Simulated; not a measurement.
# B4Sn2Ca10, a composed functional: a self-consistent calculation at fixed positions

Program: an electronic-structure code (development build), plane waves with its own PAW datasets. The cell is a known structure type with other elements put in, at an estimated volume. It was generated, and needn't be a real material.

## Input

Lengths are in Å, energies in eV and positions fractional. Keys for the starting density, mixing and convergence are left out.

```yaml
crystal:
  lattice:
    - [7.605031, 0.0, 0.0]
    - [0.0, 10.906915, 0.0]
    - [0.0, 0.0, 3.837966]
  atoms:
    - { symbol: B, position: [0.4336, 0.16937, 0.5] }
    - { symbol: B, position: [0.5664, 0.83063, 0.5] }
    - { symbol: B, position: [0.9336, 0.33063, 0.5] }
    - { symbol: B, position: [0.0664, 0.66937, 0.5] }
    - { symbol: Sn, position: [0.0, 0.0, 0.0] }
    - { symbol: Sn, position: [0.5, 0.5, 0.0] }
    - { symbol: Ca, position: [0.81432, 0.07439, 0.5] }
    - { symbol: Ca, position: [0.18568, 0.92561, 0.5] }
    - { symbol: Ca, position: [0.31432, 0.42561, 0.5] }
    - { symbol: Ca, position: [0.68568, 0.57439, 0.5] }
    - { symbol: Ca, position: [0.15009, 0.2012, 0.0] }
    - { symbol: Ca, position: [0.84991, 0.7988, 0.0] }
    - { symbol: Ca, position: [0.65009, 0.2988, 0.0] }
    - { symbol: Ca, position: [0.34991, 0.7012, 0.0] }
    - { symbol: Ca, position: [0.5, 0.0, 0.0] }
    - { symbol: Ca, position: [0.0, 0.5, 0.0] }
kpoints:
  mp_grid: { grid: [3, 2, 5], shift: [0.0, 0.0, 0.0] }
magnetization:
  spin_polarized: false
scf:
  occupations: { method: fermi_dirac }
  lower_state_search: "off"
hamiltonian:
  pseudopotentials: { kind: paw }
  xc: { exchange: { slater: 0.39, rpbe: 0.61 }, correlation: vwn5 }
basis:
  ecutwfc: 420
```

## Result

- Free energy: -30779.2825 eV per cell, -1923.7052 eV per atom (its zero depends on the PAW datasets)
- Energy extrapolated to zero smearing: -30778.9501 eV per cell
- Valence electrons: 140
- k-points at the start of the run: 12
- Spin: not polarised

Electrons near each atom are the smooth valence density's integral over a sphere (radii in Å: B 1.15, Sn 1.40, Ca 1.40). The spheres may overlap, only waves up to 11 Å⁻¹ are summed, and the values aren't ionic charges.

| Atom | Electrons |
|---|---|
| B 1 | 2.39 |
| B 2 | 2.39 |
| B 3 | 2.39 |
| B 4 | 2.39 |
| Sn 5 | 13.19 |
| Sn 6 | 13.19 |
| Ca 7 | 8.92 |
| Ca 8 | 8.92 |
| Ca 9 | 8.92 |
| Ca 10 | 8.92 |
| Ca 11 | 8.73 |
| Ca 12 | 8.73 |
| Ca 13 | 8.73 |
| Ca 14 | 8.73 |
| Ca 15 | 8.64 |
| Ca 16 | 8.64 |

Long-wave Fourier components of the smooth valence density, as its integral over the cell times exp(-iG·r), in electrons:

| h k l | d, Å | Re | Im |
|---|---|---|---|
| 1 1 0 | 6.238 | 20.9 | 0.00 |
| 1 -1 0 | 6.238 | 20.9 | 0.00 |
| 0 2 0 | 5.454 | 27.2 | 0.00 |
| 1 2 0 | 4.432 | 4.80 | 0.00 |
| 1 -2 0 | 4.432 | -4.80 | 0.00 |
| 0 0 1 | 3.838 | 25.2 | 0.00 |
| 2 0 0 | 3.803 | 11.9 | 0.00 |
| 2 1 0 | 3.591 | -10.3 | 0.00 |
| 2 -1 0 | 3.591 | 10.3 | 0.00 |
| 1 3 0 | 3.280 | 2.09 | 0.00 |
| 1 -3 0 | 3.280 | 2.09 | 0.00 |
| 1 1 1 | 3.269 | 4.52 | 0.00 |
| 1 1 -1 | 3.269 | 4.52 | 0.00 |
| 1 -1 1 | 3.269 | 4.52 | 0.00 |

This state isn't known to be the ground state.
